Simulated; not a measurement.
# Cs2YCl5Na, a composed functional: a self-consistent calculation at fixed positions

Program: an electronic-structure code (development build), plane waves with its own PAW datasets. The cell is a crystal's, with a point defect. It was generated, and needn't be a real material.

## Input

Lengths are in Å, energies in eV and positions fractional. Keys for the starting density, mixing and convergence are left out.

```yaml
crystal:
  lattice:
    - [0.106546, 5.309854, 5.243394]
    - [5.504481, -0.026652, 5.376592]
    - [5.484539, 5.42311, -0.00671]
  atoms:
    - { symbol: Cs, position: [0.252149, 0.253763, 0.249425] }
    - { symbol: Cs, position: [0.742575, 0.754258, 0.749873] }
    - { symbol: "Y", position: [0.000831, 0.000771, 0.002837] }
    - { symbol: Cl, position: [0.754198, 0.260743, 0.232855] }
    - { symbol: Cl, position: [0.253817, 0.746825, 0.239266] }
    - { symbol: Cl, position: [0.752547, 0.240045, 0.766297] }
    - { symbol: Cl, position: [0.247038, 0.239493, 0.7568] }
    - { symbol: Cl, position: [0.743905, 0.753682, 0.255765] }
    - { symbol: Na, position: [0.48929, 0.504066, 0.501558] }
kpoints:
  mp_grid: { grid: [2, 2, 2], shift: [0, 0, 0] }
magnetization:
  spin_polarized: false
scf:
  occupations: { method: fermi_dirac }
hamiltonian:
  pseudopotentials: { kind: paw }
  xc:
    exchange: pbe
    correlation: pbe
    exx: { coeff: 0.392, omega: 0.228 }
total_charge: 1
basis:
  ecutwfc: 420
```

## Result

The hybrid ran on the mesh above. Its free energy and density were then corrected to a 3×3×3 mesh, by adding the change that a PBE run showed between the two meshes.

- Free energy: -22122.6799 eV per cell, -2458.0755 eV per atom (its zero depends on the PAW datasets)
- Valence electrons: 72
- k-points at the start of the run: 8
- Spin: not polarised

Electrons near each atom are the smooth valence density's integral over a sphere (radii in Å: Cs 1.40, Y 1.40, Cl 1.28, Na 1.40). The spheres may overlap, only waves up to 11 Å⁻¹ are summed, and the values aren't ionic charges.

| Atom | Electrons |
|---|---|
| Cs 1 | 6.66 |
| Cs 2 | 6.66 |
| Y 3 | 8.67 |
| Cl 4 | 6.24 |
| Cl 5 | 6.26 |
| Cl 6 | 6.25 |
| Cl 7 | 6.27 |
| Cl 8 | 6.25 |
| Na 9 | 8.23 |

Long-wave Fourier components of the smooth valence density, as its integral over the cell times exp(-iG·r), in electrons:

| h k l | d, Å | Re | Im |
|---|---|---|---|
| 0 1 0 | 6.279 | 0.97 | -6.17 |
| 0 0 1 | 6.247 | 2.30 | -6.44 |
| 1 1 1 | 6.235 | 2.11 | -6.83 |
| 1 0 0 | 6.073 | 0.09 | 5.74 |
| 0 1 1 | 5.439 | 21.3 | -0.42 |
| 1 0 1 | 5.378 | 9.28 | 0.82 |
| 1 1 0 | 5.311 | 9.24 | -0.54 |
| 1 1 2 | 3.856 | 18.1 | -0.98 |
| 1 2 1 | 3.846 | 18.0 | -0.17 |
| 0 1 -1 | 3.830 | 8.33 | -2.24 |
| 1 -1 0 | 3.793 | 17.7 | 1.58 |
| 1 0 -1 | 3.756 | 17.7 | 0.80 |
| 2 1 1 | 3.730 | 8.15 | 0.31 |
| 1 2 2 | 3.298 | 0.11 | 3.81 |

This state isn't known to be the ground state.
